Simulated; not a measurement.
# Pb2Sb2O4Cl2, a composed functional: a self-consistent calculation at fixed positions

Program: an electronic-structure code (development build), plane waves with its own PAW datasets. The cell is a slab in vacuum. It was generated, and needn't be a real material.

## Input

Lengths are in Å, energies in eV and positions fractional. Keys for the starting density, mixing and convergence are left out.

```yaml
crystal:
  lattice:
    - [6.679445, 0.0, 0.0]
    - [2.277095, -5.045812, 0.0]
    - [0.0, 0.0, 21.09052023]
  atoms:
    - { symbol: Pb, position: [0.234322, 0.378455, 0.40378234] }
    - { symbol: Pb, position: [0.753, 0.628401, 0.53097644] }
    - { symbol: Sb, position: [0.849357, 0.078312, 0.40302467] }
    - { symbol: Sb, position: [0.153123, 0.934235, 0.53050228] }
    - { symbol: O, position: [0.994279, 0.201945, 0.47037039] }
    - { symbol: O, position: [0.990843, 0.794891, 0.59613894] }
    - { symbol: O, position: [0.999243, 0.774649, 0.46691784] }
    - { symbol: O, position: [0.997691, 0.219498, 0.59697533] }
    - { symbol: Cl, position: [0.505629, 0.744764, 0.4061193] }
    - { symbol: Cl, position: [0.489485, 0.243154, 0.53006625] }
kpoints:
  mp_grid: { grid: [3, 4, 1], shift: [0.0, 0.0, 0.0] }
magnetization:
  spin_polarized: false
scf:
  occupations: { method: gaussian, width: 0.1217 }
  lower_state_search: "off"
hamiltonian:
  pseudopotentials: { kind: paw }
  xc: { exchange: { pbe: 0.59, rpbe: 0.41 }, correlation: pbe }
efield:
  axis: 3
  dipole_correction: true
  amplitude: 0.165
basis:
  ecutwfc: 420
```

## Result

- Free energy: -41232.0584 eV per cell, -4123.2058 eV per atom (its zero depends on the PAW datasets)
- Energy extrapolated to zero smearing: -41232.0271 eV per cell
- Valence electrons: 96
- k-points at the start of the run: 7
- Spin: not polarised

Electrons near each atom are the smooth valence density's integral over a sphere (radii in Å: Pb 1.40, Sb 1.40, O 0.95, Cl 1.28). The spheres may overlap, only waves up to 11 Å⁻¹ are summed, and the values aren't ionic charges.

| Atom | Electrons |
|---|---|
| Pb 1 | 11.75 |
| Pb 2 | 11.77 |
| Sb 3 | 13.15 |
| Sb 4 | 13.50 |
| O 5 | 5.80 |
| O 6 | 5.40 |
| O 7 | 5.69 |
| O 8 | 5.42 |
| Cl 9 | 6.16 |
| Cl 10 | 6.13 |

Long-wave Fourier components of the smooth valence density, as its integral over the cell times exp(-iG·r), in electrons:

| h k l | d, Å | Re | Im |
|---|---|---|---|
| 0 0 1 | 21.090 | -85.5 | -8.75 |
| 0 0 2 | 10.545 | 58.3 | 12.4 |
| 0 0 3 | 7.030 | -25.4 | -8.78 |
| 1 0 0 | 6.088 | 26.6 | 0.38 |
| 1 0 1 | 5.849 | -24.4 | 2.65 |
| 1 0 -1 | 5.849 | -22.8 | -3.49 |
| 0 0 4 | 5.273 | -1.42 | -0.20 |
| 1 0 2 | 5.273 | 17.1 | -3.90 |
| 1 0 -2 | 5.273 | 14.5 | 4.91 |
| 0 1 0 | 5.046 | 11.4 | -0.43 |
| 1 1 0 | 5.033 | 9.29 | -1.10 |
| 0 1 1 | 4.907 | -15.5 | -0.74 |
| 0 1 -1 | 4.907 | -4.95 | -0.89 |
| 1 1 1 | 4.896 | -2.81 | 1.71 |

This state isn't known to be the ground state.
